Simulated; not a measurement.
# Te2Cu3O6Br2, r2SCAN: a self-consistent calculation at fixed positions

Program: an electronic-structure code (development build), plane waves with its own PAW datasets. The cell is strained, with displaced atoms. It was generated, and needn't be a real material.

## Input

Lengths are in Å, energies in eV and positions fractional. Keys for the starting density, mixing and convergence are left out.

```yaml
crystal:
  lattice:
    - [-8.018701, 0.075257, 0.059817]
    - [-1.365394, -3.087103, 4.39779]
    - [-1.423013, 3.094276, 4.384808]
  atoms:
    - { symbol: Te, position: [0.754236, 0.665427, 0.652387] }
    - { symbol: Te, position: [0.245363, 0.345634, 0.345756] }
    - { symbol: Cu, position: [0.645285, 0.092169, 0.08619] }
    - { symbol: Cu, position: [0.34984, 0.908344, 0.92534] }
    - { symbol: O, position: [0.627772, 0.375724, 0.778046] }
    - { symbol: O, position: [0.368299, 0.236103, 0.615625] }
    - { symbol: O, position: [0.354551, 0.625933, 0.204669] }
    - { symbol: O, position: [0.636848, 0.765438, 0.408574] }
    - { symbol: Cu, position: [0.495656, 0.509284, 0.507671] }
    - { symbol: O, position: [0.381266, 0.125963, 0.1276] }
    - { symbol: O, position: [0.616162, 0.838409, 0.875519] }
    - { symbol: Br, position: [0.863714, 0.209787, 0.197089] }
    - { symbol: Br, position: [0.135365, 0.781895, 0.787789] }
kpoints:
  mp_grid: { grid: [3, 4, 4], shift: [0.0, 0.5, 0.0] }
magnetization:
  spin_polarized: false
scf:
  occupations: { method: fermi_dirac, width: 0.045 }
  lower_state_search: "off"
hamiltonian:
  pseudopotentials: { kind: paw }
  xc: r2scan
basis:
  ecutwfc: 500
```

## Result

- Free energy: -42873.4321 eV per cell, -3297.9563 eV per atom (its zero depends on the PAW datasets)
- Energy extrapolated to zero smearing: -42873.4204 eV per cell
- Valence electrons: 139
- k-points at the start of the run: 24
- Spin: not polarised

Electrons near each atom are the smooth valence density's integral over a sphere (radii in Å: Te 1.40, Cu 1.40, O 0.95, Br 1.40). The spheres may overlap, only waves up to 11 Å⁻¹ are summed, and the values aren't ionic charges.

| Atom | Electrons |
|---|---|
| Te 1 | 15.30 |
| Te 2 | 14.89 |
| Cu 3 | 18.97 |
| Cu 4 | 19.32 |
| O 5 | 5.80 |
| O 6 | 5.83 |
| O 7 | 5.93 |
| O 8 | 5.99 |
| Cu 9 | 19.27 |
| O 10 | 5.70 |
| O 11 | 5.79 |
| Br 12 | 6.14 |
| Br 13 | 6.10 |

Long-wave Fourier components of the smooth valence density, as its integral over the cell times exp(-iG·r), in electrons:

| h k l | d, Å | Re | Im |
|---|---|---|---|
| 1 0 0 | 7.624 | -54.5 | -1.15 |
| 0 1 0 | 5.061 | 0.39 | 2.27 |
| 0 0 1 | 5.040 | 2.85 | 0.56 |
| 1 0 1 | 4.638 | -9.05 | -1.93 |
| 1 1 0 | 4.574 | -6.16 | -0.17 |
| 1 1 1 | 4.438 | 17.3 | -0.38 |
| 0 1 1 | 4.381 | 24.3 | -2.99 |
| 1 -1 0 | 3.931 | 6.33 | 1.42 |
| 1 0 -1 | 3.873 | 6.48 | -0.12 |
| 2 0 0 | 3.812 | -17.7 | 0.37 |
| 2 1 1 | 3.454 | -9.21 | 0.23 |
| 1 -1 -1 | 3.374 | -81.6 | -5.05 |
| 2 0 1 | 3.371 | -8.63 | 2.49 |
| 2 1 0 | 3.316 | -10.5 | -0.67 |

This state isn't known to be the ground state.
